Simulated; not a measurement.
# In2Sb4S8Br2, a composed functional: a self-consistent calculation at fixed positions

Program: an electronic-structure code (development build), plane waves with its own PAW datasets. The cell matches entry 4001460 of the Crystallography Open Database, at 0.984 times its volume per atom.

## Input

Lengths are in Å, energies in eV and positions fractional. Keys for the starting density, mixing and convergence are left out.

```yaml
crystal:
  lattice:
    - [10.03483977, 1.92321581, 0.0]
    - [10.03483977, -1.92321581, 0.0]
    - [5.64580964, 0.0, -10.13103537]
  atoms:
    - { symbol: In, position: [0.33668, 0.33668, 0.43378] }
    - { symbol: In, position: [0.66332, 0.66332, 0.56622] }
    - { symbol: Sb, position: [0.04659, 0.04659, 0.2169] }
    - { symbol: Sb, position: [0.95341, 0.95341, 0.7831] }
    - { symbol: Sb, position: [0.70494, 0.70494, 0.90304] }
    - { symbol: Sb, position: [0.29506, 0.29506, 0.09696] }
    - { symbol: S, position: [0.2123, 0.2123, 0.6518] }
    - { symbol: S, position: [0.7877, 0.7877, 0.3482] }
    - { symbol: S, position: [0.3195, 0.3195, 0.8685] }
    - { symbol: S, position: [0.6805, 0.6805, 0.1315] }
    - { symbol: S, position: [0.1013, 0.1013, 0.9753] }
    - { symbol: S, position: [0.8987, 0.8987, 0.0247] }
    - { symbol: S, position: [0.4634, 0.4634, 0.2122] }
    - { symbol: S, position: [0.5366, 0.5366, 0.7878] }
    - { symbol: Br, position: [0.89602, 0.89602, 0.53472] }
    - { symbol: Br, position: [0.10398, 0.10398, 0.46528] }
kpoints:
  mp_grid: { grid: [5, 5, 2], shift: [0.0, 0.0, 0.5] }
magnetization:
  spin_polarized: false
scf:
  occupations: { method: fermi_dirac }
  lower_state_search: "off"
hamiltonian:
  pseudopotentials: { kind: paw }
  xc: { exchange: { b88: 0.38, rpw86: 0.62 }, correlation: pbe }
basis:
  ecutwfc: 420
```

## Result

- Free energy: -50286.6660 eV per cell, -3142.9166 eV per atom (its zero depends on the PAW datasets)
- Energy extrapolated to zero smearing: -50286.6659 eV per cell
- Valence electrons: 148
- k-points at the start of the run: 15
- Spin: not polarised

Electrons near each atom are the smooth valence density's integral over a sphere (radii in Å: In 1.40, Sb 1.40, S 1.32, Br 1.40). The spheres may overlap, only waves up to 11 Å⁻¹ are summed, and the values aren't ionic charges.

| Atom | Electrons |
|---|---|
| In 1 | 11.44 |
| In 2 | 11.44 |
| Sb 3 | 12.98 |
| Sb 4 | 12.98 |
| Sb 5 | 12.95 |
| Sb 6 | 12.95 |
| S 7 | 5.35 |
| S 8 | 5.35 |
| S 9 | 5.33 |
| S 10 | 5.33 |
| S 11 | 5.33 |
| S 12 | 5.33 |
| S 13 | 5.32 |
| S 14 | 5.32 |
| Br 15 | 6.07 |
| Br 16 | 6.07 |

Long-wave Fourier components of the smooth valence density, as its integral over the cell times exp(-iG·r), in electrons:

| h k l | d, Å | Re | Im |
|---|---|---|---|
| 0 0 1 | 10.131 | 8.67 | 0.00 |
| 1 1 1 | 9.208 | 2.64 | 0.00 |
| 1 1 0 | 8.766 | -11.9 | 0.00 |
| 1 1 2 | 5.768 | -41.4 | 0.00 |
| 1 1 -1 | 5.446 | -4.22 | 0.00 |
| 0 0 2 | 5.066 | 6.51 | 0.00 |
| 2 2 1 | 5.008 | -14.0 | 0.00 |
| 2 2 2 | 4.604 | -27.1 | 0.00 |
| 2 2 0 | 4.383 | 0.85 | 0.00 |
| 1 1 3 | 3.840 | 19.0 | 0.00 |
| 0 1 0 | 3.757 | 8.62 | 0.00 |
| 1 0 0 | 3.757 | 8.62 | 0.00 |
| 1 1 -2 | 3.678 | -18.5 | 0.00 |
| 2 2 3 | 3.677 | -19.5 | 0.00 |

This state isn't known to be the ground state.
